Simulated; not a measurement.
# Hf2Sb, a composed functional: a self-consistent calculation at fixed positions

Program: an electronic-structure code (development build), plane waves with its own PAW datasets. The cell is a known structure type with other elements put in, then strained and with its atoms displaced. It was generated, and needn't be a real material.

## Input

Lengths are in Å, energies in eV and positions fractional. Keys for the starting density, mixing and convergence are left out.

```yaml
crystal:
  lattice:
    - [-0.088264, 3.504806, -0.015996]
    - [3.357626, -0.088264, 0.074928]
    - [1.500107, 1.737001, -6.388389]
  atoms:
    - { symbol: Hf, position: [0.433678, 0.284128, 0.331369] }
    - { symbol: Hf, position: [0.633418, 0.685699, 0.674133] }
    - { symbol: Sb, position: [0.997981, 0.021688, 0.03701] }
kpoints:
  mp_grid: { grid: [3, 4, 2], shift: [0, 0, 0] }
magnetization:
  spin_polarized: false
scf:
  occupations: { method: fermi_dirac }
hamiltonian:
  pseudopotentials: { kind: paw }
  xc:
    exchange: pbe
    correlation: pbe
    exx: { coeff: 0.105, omega: 0.282 }
basis:
  ecutwfc: 420
```

## Result

The hybrid ran on the mesh above. Its free energy and density were then corrected to a 5×6×3 mesh, by adding the change that a PBE run showed between the two meshes.

- Free energy: -37928.9842 eV per cell, -12642.9947 eV per atom (its zero depends on the PAW datasets)
- Valence electrons: 67
- k-points at the start of the run: 14
- Spin: not polarised

Electrons near each atom are the smooth valence density's integral over a sphere (radii in Å: Hf 1.40, Sb 1.40). The spheres may overlap, only waves up to 11 Å⁻¹ are summed, and the values aren't ionic charges.

| Atom | Electrons |
|---|---|
| Hf 1 | 23.91 |
| Hf 2 | 23.76 |
| Sb 3 | 13.21 |

Long-wave Fourier components of the smooth valence density, as its integral over the cell times exp(-iG·r), in electrons:

| h k l | d, Å | Re | Im |
|---|---|---|---|
| 0 0 1 | 6.413 | -9.58 | -2.66 |
| 1 0 1 | 3.384 | 4.82 | -0.96 |
| 1 0 0 | 3.371 | -19.8 | 6.44 |
| 0 1 0 | 3.278 | -1.55 | -2.44 |
| 0 1 1 | 3.210 | -16.2 | -5.32 |
| 0 0 2 | 3.207 | -11.3 | -3.57 |
| 1 0 2 | 2.719 | 36.7 | -10.9 |
| 1 0 -1 | 2.699 | 36.2 | -3.63 |
| 0 1 -1 | 2.695 | 39.4 | 4.29 |
| 0 1 2 | 2.585 | 36.1 | -2.55 |
| 1 -1 0 | 2.486 | 30.4 | -6.18 |
| 1 1 1 | 2.362 | 34.7 | -6.23 |
| 1 -1 1 | 2.347 | -17.4 | 7.60 |
| 1 -1 -1 | 2.289 | 10.1 | 1.36 |

This state isn't known to be the ground state.
